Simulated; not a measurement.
# Ba2F2ZnSb2, a composed functional: a self-consistent calculation at fixed positions

Program: an electronic-structure code (development build), plane waves with its own PAW datasets. The cell is a crystal's, with a point defect. It was generated, and needn't be a real material.

## Input

Lengths are in Å, energies in eV and positions fractional. Keys for the starting density, mixing and convergence are left out.

```yaml
crystal:
  lattice:
    - [4.506345, 0.133004, -0.021705]
    - [0.133004, 4.549242, 0.029875]
    - [-0.047823, 0.065823, 9.914184]
  atoms:
    - { symbol: Ba, position: [0.755747, 0.745176, 0.348516] }
    - { symbol: Ba, position: [0.25178, 0.25705, 0.64988] }
    - { symbol: F, position: [0.235498, 0.755508, 0.498857] }
    - { symbol: F, position: [0.750788, 0.261972, 0.497619] }
    - { symbol: Zn, position: [0.261422, 0.756963, 0.00762] }
    - { symbol: Sb, position: [0.255919, 0.242316, 0.175185] }
    - { symbol: Sb, position: [0.745069, 0.758403, 0.844045] }
kpoints:
  mp_grid: { grid: [4, 4, 2], shift: [0.5, 0.0, 0.5] }
magnetization:
  spin_polarized: false
scf:
  occupations: { method: fermi_dirac }
  lower_state_search: "off"
hamiltonian:
  pseudopotentials: { kind: paw }
  xc:
    exchange: { pbe: { weight: 1.0, kappa: 0.909, mu: 0.1626 } }
    correlation: lda
basis:
  ecutwfc: 420
```

## Result

- Free energy: -29863.4448 eV per cell, -4266.2064 eV per atom (its zero depends on the PAW datasets)
- Energy extrapolated to zero smearing: -29863.3700 eV per cell
- Valence electrons: 76
- k-points at the start of the run: 16
- Spin: not polarised

Electrons near each atom are the smooth valence density's integral over a sphere (radii in Å: Ba 1.40, F 0.96, Zn 1.40, Sb 1.40). The spheres may overlap, only waves up to 11 Å⁻¹ are summed, and the values aren't ionic charges.

| Atom | Electrons |
|---|---|
| Ba 1 | 7.35 |
| Ba 2 | 7.34 |
| F 3 | 6.71 |
| F 4 | 6.71 |
| Zn 5 | 11.10 |
| Sb 6 | 13.09 |
| Sb 7 | 13.08 |

Long-wave Fourier components of the smooth valence density, as its integral over the cell times exp(-iG·r), in electrons:

| h k l | d, Å | Re | Im |
|---|---|---|---|
| 0 0 1 | 9.913 | 1.81 | -1.63 |
| 0 0 2 | 4.957 | 7.52 | 0.72 |
| 0 1 0 | 4.543 | 0.92 | 10.0 |
| 1 0 0 | 4.500 | -0.75 | -9.91 |
| 0 1 1 | 4.152 | -8.51 | 10.9 |
| 1 0 -1 | 4.114 | 9.12 | -8.42 |
| 0 1 -1 | 4.109 | 11.5 | 10.9 |
| 1 0 1 | 4.082 | -12.6 | -8.58 |
| 0 1 2 | 3.372 | -24.0 | 11.0 |
| 1 0 -2 | 3.349 | 25.8 | -7.15 |
| 0 1 -2 | 3.327 | 23.3 | 10.7 |
| 1 0 2 | 3.315 | -25.1 | -6.59 |
| 0 0 3 | 3.304 | -13.9 | 1.91 |
| 1 1 0 | 3.296 | -6.78 | -0.81 |

This state isn't known to be the ground state.
